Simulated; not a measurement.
# In2Bi2Mg, BLYP: a self-consistent calculation at fixed positions

Program: an electronic-structure code (development build), plane waves with its own PAW datasets. The cell is a known structure type with other elements put in, then strained and with its atoms displaced. It was generated, and needn't be a real material.

## Input

Lengths are in Å, energies in eV and positions fractional. Keys for the starting density, mixing and convergence are left out.

```yaml
crystal:
  lattice:
    - [4.527263, 0.003013, -0.035685]
    - [-2.261022, 3.766813, -0.069943]
    - [-0.061469, -0.174607, 7.607919]
  atoms:
    - { symbol: In, position: [0.341293, 0.669686, 0.374553] }
    - { symbol: In, position: [0.67298, 0.327513, 0.595935] }
    - { symbol: Bi, position: [0.330422, 0.676117, 0.746553] }
    - { symbol: Bi, position: [0.652383, 0.369718, 0.263699] }
    - { symbol: Mg, position: [0.953449, 0.930589, 0.989221] }
kpoints:
  mp_grid: { grid: [5, 5, 3], shift: [0.0, 0.5, 0.5] }
magnetization:
  spin_polarized: false
scf:
  occupations: { method: fermi_dirac }
  lower_state_search: "off"
hamiltonian:
  pseudopotentials: { kind: paw }
  xc: blyp
basis:
  ecutwfc: 420
```

## Result

- Free energy: -38000.6754 eV per cell, -7600.1351 eV per atom (its zero depends on the PAW datasets)
- Energy extrapolated to zero smearing: -38000.6441 eV per cell
- Valence electrons: 66
- k-points at the start of the run: 38
- Spin: not polarised

Electrons near each atom are the smooth valence density's integral over a sphere (radii in Å: In 1.40, Bi 1.40, Mg 1.40). The spheres may overlap, only waves up to 11 Å⁻¹ are summed, and the values aren't ionic charges.

| Atom | Electrons |
|---|---|
| In 1 | 11.84 |
| In 2 | 11.83 |
| Bi 3 | 13.12 |
| Bi 4 | 13.27 |
| Mg 5 | 8.83 |

Long-wave Fourier components of the smooth valence density, as its integral over the cell times exp(-iG·r), in electrons:

| h k l | d, Å | Re | Im |
|---|---|---|---|
| 0 0 1 | 7.601 | -10.1 | -0.97 |
| 1 0 0 | 3.881 | -12.3 | 2.09 |
| 1 -1 0 | 3.878 | -9.43 | -2.18 |
| 0 0 2 | 3.800 | -8.74 | 2.89 |
| 0 1 0 | 3.765 | -12.6 | 4.82 |
| 1 0 -1 | 3.510 | 8.26 | -1.81 |
| 1 -1 1 | 3.469 | 7.38 | -2.64 |
| 1 -1 -1 | 3.441 | 21.5 | 2.68 |
| 0 1 -1 | 3.438 | 19.0 | 1.25 |
| 1 0 1 | 3.405 | 20.0 | 2.83 |
| 0 1 1 | 3.314 | 8.04 | 7.53 |
| 1 0 -2 | 2.768 | 2.72 | 5.14 |
| 0 1 -2 | 2.739 | 24.0 | -0.44 |
| 1 -1 2 | 2.728 | 0.79 | -0.82 |

This state isn't known to be the ground state.
